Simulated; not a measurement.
# CuSmO2, PBE: a self-consistent calculation at fixed positions

Program: an electronic-structure code (development build), plane waves with its own PAW datasets. The cell matches entry 9008172 of the Crystallography Open Database, at 1.004 times its volume per atom.

## Input

Lengths are in Å, energies in eV and positions fractional. Keys for the starting density, mixing and convergence are left out.

```yaml
crystal:
  lattice:
    - [1.832258, 3.173561, 0.0]
    - [-1.832258, 3.173561, 0.0]
    - [0.0, -2.115707, 5.700354]
  atoms:
    - { symbol: Cu, position: [0.0, 0.0, 0.0] }
    - { symbol: Sm, position: [0.5, 0.5, 0.5] }
    - { symbol: O, position: [0.108, 0.108, 0.324] }
    - { symbol: O, position: [0.892, 0.892, 0.676] }
kpoints:
  mp_grid: { grid: [6, 6, 3], shift: [0.5, 0.5, 0.0] }
magnetization:
  spin_polarized: false
scf:
  occupations: { method: fermi_dirac }
  lower_state_search: "off"
hamiltonian:
  pseudopotentials: { kind: paw }
  xc: pbe
basis:
  ecutwfc: 420
```

## Result

- Free energy: -16004.0405 eV per cell, -4001.0101 eV per atom (its zero depends on the PAW datasets)
- Energy extrapolated to zero smearing: -16003.6895 eV per cell
- Valence electrons: 47
- k-points at the start of the run: 33
- Spin: not polarised

Electrons near each atom are the smooth valence density's integral over a sphere (radii in Å: Cu 1.40, Sm 1.40, O 0.95). The spheres may overlap, only waves up to 11 Å⁻¹ are summed, and the values aren't ionic charges.

| Atom | Electrons |
|---|---|
| Cu 1 | 18.87 |
| Sm 2 | 13.77 |
| O 3 | 5.69 |
| O 4 | 5.69 |

Long-wave Fourier components of the smooth valence density, as its integral over the cell times exp(-iG·r), in electrons:

| h k l | d, Å | Re | Im |
|---|---|---|---|
| 0 0 1 | 5.700 | -0.63 | 0.00 |
| 1 0 0 | 3.120 | 13.0 | 0.00 |
| 1 1 -1 | 3.120 | 13.0 | 0.00 |
| 0 1 0 | 3.120 | 13.0 | 0.00 |
| 1 0 -1 | 2.975 | 25.0 | 0.00 |
| 1 1 0 | 2.975 | 25.0 | 0.00 |
| 0 1 -1 | 2.975 | 25.0 | 0.00 |
| 0 0 2 | 2.850 | 17.4 | 0.00 |
| 0 1 1 | 2.548 | 13.4 | 0.00 |
| 1 0 1 | 2.548 | 13.4 | 0.00 |
| 1 1 -2 | 2.548 | 13.4 | 0.00 |
| 1 0 -2 | 2.326 | -0.89 | 0.00 |
| 1 1 1 | 2.326 | -0.89 | 0.00 |
| 0 1 -2 | 2.326 | -0.89 | 0.00 |

This state isn't known to be the ground state.
